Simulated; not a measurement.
# Ba3Re3Pd3, a composed functional: a self-consistent calculation at fixed positions

Program: an electronic-structure code (development build), plane waves with its own PAW datasets. The cell is a known structure type with other elements put in, at an estimated volume. It was generated, and needn't be a real material.

## Input

Lengths are in Å, energies in eV and positions fractional. Keys for the starting density, mixing and convergence are left out.

```yaml
crystal:
  lattice:
    - [3.78746, 6.56007, 0.0]
    - [-3.78746, 6.56007, 0.0]
    - [0.0, 0.0, 3.951867]
  atoms:
    - { symbol: Ba, position: [0.2487, 0.7513, 0.5] }
    - { symbol: Ba, position: [0.7513, 0.0, 0.5] }
    - { symbol: Ba, position: [0.0, 0.2487, 0.5] }
    - { symbol: Re, position: [0.5868, 0.4132, 0.0] }
    - { symbol: Re, position: [0.4132, 0.0, 0.0] }
    - { symbol: Re, position: [0.0, 0.5868, 0.0] }
    - { symbol: Pd, position: [0.3333, 0.3334, 0.5] }
    - { symbol: Pd, position: [0.6667, 0.6666, 0.5] }
    - { symbol: Pd, position: [0.0, 0.0, 0.0] }
kpoints:
  mp_grid: { grid: [2, 2, 3], shift: [0, 0, 0] }
magnetization:
  spin_polarized: false
scf:
  occupations: { method: methfessel_paxton, width: 0.1965 }
hamiltonian:
  pseudopotentials: { kind: paw }
  xc: { preset: r2scan0, exx: 0.202 }
basis:
  ecutwfc: 500
```

## Result

The hybrid ran on the mesh above. Its free energy and density were then corrected to a 3×3×5 mesh, by adding the change that an r2SCAN run showed between the two meshes.

- Free energy: -71464.8768 eV per cell, -7940.5419 eV per atom (its zero depends on the PAW datasets)
- Valence electrons: 129
- k-points at the start of the run: 6
- Spin: not polarised

Electrons near each atom are the smooth valence density's integral over a sphere (radii in Å: Ba 1.40, Re 1.40, Pd 1.40). The spheres may overlap, only waves up to 11 Å⁻¹ are summed, and the values aren't ionic charges.

| Atom | Electrons |
|---|---|
| Ba 1 | 7.65 |
| Ba 2 | 7.65 |
| Ba 3 | 7.65 |
| Re 4 | 13.23 |
| Re 5 | 13.23 |
| Re 6 | 13.23 |
| Pd 7 | 17.32 |
| Pd 8 | 17.32 |
| Pd 9 | 17.74 |

Long-wave Fourier components of the smooth valence density, as its integral over the cell times exp(-iG·r), in electrons:

| h k l | d, Å | Re | Im |
|---|---|---|---|
| 0 1 0 | 6.560 | -1.47 | 0.00 |
| 1 1 0 | 6.560 | -1.45 | 0.00 |
| 1 0 0 | 6.560 | -1.45 | 0.00 |
| 0 0 1 | 3.952 | 1.85 | 0.00 |
| 1 2 0 | 3.788 | 23.4 | -9.74 |
| 1 -1 0 | 3.788 | 23.4 | -9.74 |
| 2 1 0 | 3.788 | 23.4 | 9.74 |
| 0 1 1 | 3.385 | 14.8 | 0.00 |
| 0 1 -1 | 3.385 | 14.8 | 0.00 |
| 1 1 1 | 3.385 | 14.8 | 0.00 |
| 1 1 -1 | 3.385 | 14.8 | 0.00 |
| 1 0 1 | 3.385 | 14.8 | 0.00 |
| 1 0 -1 | 3.385 | 14.8 | 0.00 |
| 0 2 0 | 3.280 | 13.3 | 0.00 |

This state isn't known to be the ground state.
